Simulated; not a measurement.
# Ir4Ge8Nd4, PBE: a self-consistent calculation at fixed positions

Program: an electronic-structure code (development build), plane waves with its own PAW datasets. The cell is a known structure type with other elements put in, then strained and with its atoms displaced. It was generated, and needn't be a real material.

## Input

Lengths are in Å, energies in eV and positions fractional. Keys for the starting density, mixing and convergence are left out.

```yaml
crystal:
  lattice:
    - [-0.00351, -0.0006, 8.805797]
    - [4.254877, -0.001291, -0.001696]
    - [2.126778, 7.954763, -4.40429]
  atoms:
    - { symbol: Ir, position: [0.404307, 0.374531, 0.291349] }
    - { symbol: Ir, position: [0.118247, 0.642454, 0.722528] }
    - { symbol: Ir, position: [0.605972, 0.631031, 0.720297] }
    - { symbol: Ir, position: [0.908739, 0.334593, 0.315698] }
    - { symbol: Ge, position: [0.639456, 0.199426, 0.591245] }
    - { symbol: Ge, position: [0.050864, 0.812061, 0.394618] }
    - { symbol: Ge, position: [0.357977, 0.78409, 0.402104] }
    - { symbol: Ge, position: [0.956069, 0.177183, 0.61284] }
    - { symbol: Ge, position: [0.565591, 0.428873, 0.150459] }
    - { symbol: Ge, position: [0.444666, 0.568027, 0.851721] }
    - { symbol: Nd, position: [0.263045, 0.011337, 0.987493] }
    - { symbol: Nd, position: [0.750817, 0.986775, 0.010323] }
    - { symbol: Ge, position: [0.080148, 0.386732, 0.151087] }
    - { symbol: Ge, position: [0.912051, 0.57365, 0.843019] }
    - { symbol: Nd, position: [0.705029, 0.814589, 0.425315] }
    - { symbol: Nd, position: [0.290658, 0.187381, 0.581199] }
kpoints:
  mp_grid: { grid: [3, 5, 3], shift: [0.0, 0.5, 0.0] }
magnetization:
  spin_polarized: false
scf:
  occupations: { method: fermi_dirac }
  lower_state_search: "off"
hamiltonian:
  pseudopotentials: { kind: paw }
  xc: pbe
basis:
  ecutwfc: 420
```

## Result

- Free energy: -111430.0720 eV per cell, -6964.3795 eV per atom (its zero depends on the PAW datasets)
- Energy extrapolated to zero smearing: -111429.0250 eV per cell
- Valence electrons: 236
- k-points at the start of the run: 23
- Spin: not polarised

Electrons near each atom are the smooth valence density's integral over a sphere (radii in Å: Ir 1.40, Ge 1.40, Nd 1.40). The spheres may overlap, only waves up to 11 Å⁻¹ are summed, and the values aren't ionic charges.

| Atom | Electrons |
|---|---|
| Ir 1 | 16.35 |
| Ir 2 | 16.21 |
| Ir 3 | 16.39 |
| Ir 4 | 16.25 |
| Ge 5 | 13.36 |
| Ge 6 | 13.38 |
| Ge 7 | 13.34 |
| Ge 8 | 13.33 |
| Ge 9 | 13.36 |
| Ge 10 | 13.50 |
| Nd 11 | 11.55 |
| Nd 12 | 11.53 |
| Ge 13 | 13.06 |
| Ge 14 | 13.18 |
| Nd 15 | 11.75 |
| Nd 16 | 11.72 |

Long-wave Fourier components of the smooth valence density, as its integral over the cell times exp(-iG·r), in electrons:

| h k l | d, Å | Re | Im |
|---|---|---|---|
| 0 0 1 | 7.955 | -24.8 | 2.13 |
| 1 0 -1 | 7.705 | 2.14 | -0.48 |
| 1 0 0 | 7.704 | -1.32 | -0.68 |
| 1 0 -2 | 4.543 | -9.09 | 0.74 |
| 1 0 1 | 4.543 | -10.7 | -0.01 |
| 2 0 -1 | 4.403 | -22.0 | 4.29 |
| 0 1 0 | 4.111 | -30.8 | -2.58 |
| 0 1 1 | 4.110 | -37.6 | -0.71 |
| 0 0 2 | 3.978 | -17.3 | 6.37 |
| 2 0 -2 | 3.853 | 12.7 | 0.41 |
| 2 0 0 | 3.852 | 22.1 | -1.83 |
| 1 -1 -1 | 3.832 | 4.40 | -0.01 |
| 1 1 0 | 3.830 | 13.1 | -3.02 |
| 1 -1 0 | 3.453 | 2.40 | 4.30 |

This state isn't known to be the ground state.
